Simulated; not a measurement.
# LiRuF6B2Os3Lu, a composed functional: a self-consistent calculation at fixed positions

Program: an electronic-structure code (development build), plane waves with its own PAW datasets. The cell is a stack of two films. It was generated, and needn't be a real material.

## Input

Lengths are in Å, energies in eV and positions fractional. Keys for the starting density, mixing and convergence are left out.

```yaml
crystal:
  lattice:
    - [5.191155, -0.002205, 0.018782]
    - [-2.593582, -4.839111, -0.029885]
    - [0.028947, 0.034936, 8.240629]
  atoms:
    - { symbol: Li, position: [0.718092, 0.501205, 0.206053] }
    - { symbol: Ru, position: [0.412342, 0.831571, 0.463691] }
    - { symbol: F, position: [0.626814, 0.667709, 0.415447] }
    - { symbol: F, position: [0.76322, 0.829831, 0.092731] }
    - { symbol: F, position: [0.14146, 0.722316, 0.267491] }
    - { symbol: F, position: [0.836284, 0.342701, 0.031614] }
    - { symbol: F, position: [0.711962, 0.185988, 0.335806] }
    - { symbol: F, position: [0.29909, 0.300985, 0.165606] }
    - { symbol: B, position: [0.078609, 0.922093, 0.840636] }
    - { symbol: B, position: [0.740802, 0.277556, 0.845408] }
    - { symbol: Os, position: [0.422241, 0.097871, 0.669695] }
    - { symbol: Os, position: [0.911635, 0.107536, 0.663888] }
    - { symbol: Os, position: [0.906341, 0.601938, 0.655976] }
    - { symbol: Lu, position: [0.415811, 0.605618, 0.876705] }
kpoints:
  mp_grid: { grid: [4, 4, 3], shift: [0.5, 0.0, 0.0] }
magnetization:
  spin_polarized: false
scf:
  occupations: { method: fermi_dirac, width: 0.0183 }
  lower_state_search: "off"
hamiltonian:
  pseudopotentials: { kind: paw }
  xc:
    exchange: { pbe: { weight: 1.0, kappa: 0.917, mu: 0.2419 } }
    correlation: pbe
basis:
  ecutwfc: 420
```

## Result

- Free energy: -60307.7139 eV per cell, -4307.6938 eV per atom (its zero depends on the PAW datasets)
- Energy extrapolated to zero smearing: -60307.7052 eV per cell
- Valence electrons: 140
- k-points at the start of the run: 24
- Spin: not polarised

Electrons near each atom are the smooth valence density's integral over a sphere (radii in Å: Li 1.40, Ru 1.40, F 0.96, B 1.15, Os 1.40, Lu 1.40). The spheres may overlap, only waves up to 11 Å⁻¹ are summed, and the values aren't ionic charges.

| Atom | Electrons |
|---|---|
| Li 1 | 3.68 |
| Ru 2 | 15.68 |
| F 3 | 6.77 |
| F 4 | 6.61 |
| F 5 | 6.63 |
| F 6 | 6.68 |
| F 7 | 6.61 |
| F 8 | 6.61 |
| B 9 | 2.73 |
| B 10 | 3.18 |
| Os 11 | 15.45 |
| Os 12 | 14.99 |
| Os 13 | 14.86 |
| Lu 14 | 22.58 |

Long-wave Fourier components of the smooth valence density, as its integral over the cell times exp(-iG·r), in electrons:

| h k l | d, Å | Re | Im |
|---|---|---|---|
| 0 0 1 | 8.240 | -11.1 | 25.3 |
| 0 1 0 | 4.840 | -5.07 | 15.2 |
| 1 0 0 | 4.577 | -17.3 | 5.25 |
| 1 -1 0 | 4.573 | -8.93 | 11.8 |
| 0 1 -1 | 4.189 | -22.7 | -5.25 |
| 0 1 1 | 4.158 | -19.7 | -4.06 |
| 0 0 2 | 4.120 | -10.1 | -5.25 |
| 1 -1 1 | 4.016 | 14.9 | 13.6 |
| 1 0 1 | 4.005 | 2.37 | -3.25 |
| 1 0 -1 | 3.997 | -3.45 | -2.60 |
| 1 -1 -1 | 3.981 | 21.2 | 9.54 |
| 0 1 -2 | 3.151 | 19.5 | 27.9 |
| 0 1 2 | 3.124 | -22.9 | -4.95 |
| 1 -1 2 | 3.077 | -26.1 | 11.0 |

This state isn't known to be the ground state.
